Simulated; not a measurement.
# CmO2, r2SCAN: a self-consistent calculation at fixed positions

Program: an electronic-structure code (development build), plane waves with its own PAW datasets. The cell matches entry 9009009 of the Crystallography Open Database, at 1.012 times its volume per atom.

## Input

Lengths are in Å, energies in eV and positions fractional. Keys for the starting density, mixing and convergence are left out.

```yaml
crystal:
  lattice:
    - [0.0, 2.69712, 2.69712]
    - [2.69712, 0.0, 2.69712]
    - [2.69712, 2.69712, 0.0]
  atoms:
    - { symbol: Cm, position: [0.0, 0.0, 0.0] }
    - { symbol: O, position: [0.25, 0.25, 0.25] }
    - { symbol: O, position: [0.75, 0.75, 0.75] }
kpoints:
  mp_grid: { grid: [6, 6, 6], shift: [0.0, 0.0, 0.0] }
magnetization:
  spin_polarized: false
scf:
  occupations: { method: fermi_dirac }
  lower_state_search: standard
hamiltonian:
  pseudopotentials: { kind: paw }
  xc: r2scan
basis:
  ecutwfc: 500
```

## Result

- Free energy: -17335.7788 eV per cell, -5778.5929 eV per atom (its zero depends on the PAW datasets)
- Energy extrapolated to zero smearing: -17335.7336 eV per cell
- Valence electrons: 30
- k-points at the start of the run: 16
- Spin: not polarised

Electrons near each atom are the smooth valence density's integral over a sphere (radii in Å: Cm 1.40, O 0.95). The spheres may overlap, only waves up to 11 Å⁻¹ are summed, and the values aren't ionic charges.

| Atom | Electrons |
|---|---|
| Cm 1 | 15.47 |
| O 2 | 5.70 |
| O 3 | 5.70 |

Long-wave Fourier components of the smooth valence density, as its integral over the cell times exp(-iG·r), in electrons:

| h k l | d, Å | Re | Im |
|---|---|---|---|
| 0 0 1 | 3.114 | 9.93 | 0.00 |
| 0 1 0 | 3.114 | 9.93 | 0.00 |
| 1 0 0 | 3.114 | 9.93 | 0.00 |
| 1 1 1 | 3.114 | 9.93 | 0.00 |
| 0 1 1 | 2.697 | 0.03 | 0.00 |
| 1 0 1 | 2.697 | 0.03 | 0.00 |
| 1 1 0 | 2.697 | 0.03 | 0.00 |
| 0 1 -1 | 1.907 | 10.6 | 0.00 |
| 1 0 -1 | 1.907 | 10.6 | 0.00 |
| 1 1 2 | 1.907 | 10.6 | 0.00 |
| 1 2 1 | 1.907 | 10.6 | 0.00 |
| 1 -1 0 | 1.907 | 10.6 | 0.00 |
| 2 1 1 | 1.907 | 10.6 | 0.00 |
| 0 1 2 | 1.626 | 3.35 | 0.00 |

This state isn't known to be the ground state.
